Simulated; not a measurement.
# Li4Co2Sn2Se8, PBE: a self-consistent calculation at fixed positions

Program: an electronic-structure code (development build), plane waves with its own PAW datasets. The cell is a known structure type with other elements put in, then strained and with its atoms displaced. It was generated, and needn't be a real material.

## Input

Lengths are in Å, energies in eV and positions fractional. Keys for the starting density, mixing and convergence are left out.

```yaml
crystal:
  lattice:
    - [6.815289, -0.094601, 0.047005]
    - [-0.100197, 7.102591, -0.08225]
    - [0.060624, -0.097235, 8.551491]
  atoms:
    - { symbol: Li, position: [0.309184, 0.166349, 0.438283] }
    - { symbol: Li, position: [0.807294, 0.848246, 0.949867] }
    - { symbol: Li, position: [0.301239, 0.657977, 0.216346] }
    - { symbol: Li, position: [0.809365, 0.346412, 0.697418] }
    - { symbol: Co, position: [0.804877, 0.34193, 0.202561] }
    - { symbol: Co, position: [0.294919, 0.673815, 0.69302] }
    - { symbol: Sn, position: [0.302453, 0.194603, 0.97259] }
    - { symbol: Sn, position: [0.786832, 0.823555, 0.44753] }
    - { symbol: Se, position: [0.438142, 0.333388, 0.198283] }
    - { symbol: Se, position: [0.934582, 0.679291, 0.693619] }
    - { symbol: Se, position: [0.926154, 0.183803, 0.957365] }
    - { symbol: Se, position: [0.435961, 0.829014, 0.458916] }
    - { symbol: Se, position: [0.423757, 0.825182, 0.961602] }
    - { symbol: Se, position: [0.908394, 0.168484, 0.452463] }
    - { symbol: Se, position: [0.422193, 0.345964, 0.706215] }
    - { symbol: Se, position: [0.946135, 0.668412, 0.217264] }
kpoints:
  mp_grid: { grid: [3, 3, 2], shift: [0.0, 0.5, 0.5] }
magnetization:
  spin_polarized: false
scf:
  occupations: { method: fermi_dirac }
  lower_state_search: "off"
hamiltonian:
  pseudopotentials: { kind: paw }
  xc: pbe
basis:
  ecutwfc: 420
```

## Result

- Free energy: -66878.8678 eV per cell, -4179.9292 eV per atom (its zero depends on the PAW datasets)
- Energy extrapolated to zero smearing: -66878.4921 eV per cell
- Valence electrons: 202
- k-points at the start of the run: 9
- Spin: not polarised

Electrons near each atom are the smooth valence density's integral over a sphere (radii in Å: Li 1.40, Co 1.39, Sn 1.40, Se 1.40). The spheres may overlap, only waves up to 11 Å⁻¹ are summed, and the values aren't ionic charges.

| Atom | Electrons |
|---|---|
| Li 1 | 2.63 |
| Li 2 | 2.66 |
| Li 3 | 2.84 |
| Li 4 | 2.75 |
| Co 5 | 16.25 |
| Co 6 | 16.23 |
| Sn 7 | 12.31 |
| Sn 8 | 12.40 |
| Se 9 | 15.19 |
| Se 10 | 15.03 |
| Se 11 | 15.04 |
| Se 12 | 15.14 |
| Se 13 | 14.91 |
| Se 14 | 15.01 |
| Se 15 | 14.97 |
| Se 16 | 15.07 |

Long-wave Fourier components of the smooth valence density, as its integral over the cell times exp(-iG·r), in electrons:

| h k l | d, Å | Re | Im |
|---|---|---|---|
| 0 0 1 | 8.549 | -1.90 | -3.59 |
| 0 1 0 | 7.099 | -8.80 | 1.18 |
| 1 0 0 | 6.813 | -0.41 | 0.33 |
| 0 1 -1 | 5.524 | 16.3 | -26.8 |
| 0 1 1 | 5.402 | -19.0 | -27.1 |
| 1 0 1 | 5.363 | 25.0 | -20.3 |
| 1 0 -1 | 5.293 | -31.4 | -3.18 |
| 1 -1 0 | 4.985 | -9.45 | 4.59 |
| 1 1 0 | 4.849 | 8.57 | 0.71 |
| 1 -1 1 | 4.356 | -12.0 | -5.28 |
| 0 0 2 | 4.275 | -4.01 | -9.23 |
| 1 -1 -1 | 4.259 | 9.49 | -14.3 |
| 1 1 -1 | 4.228 | 6.87 | -15.8 |
| 1 1 1 | 4.207 | -12.0 | -6.04 |

This state isn't known to be the ground state.
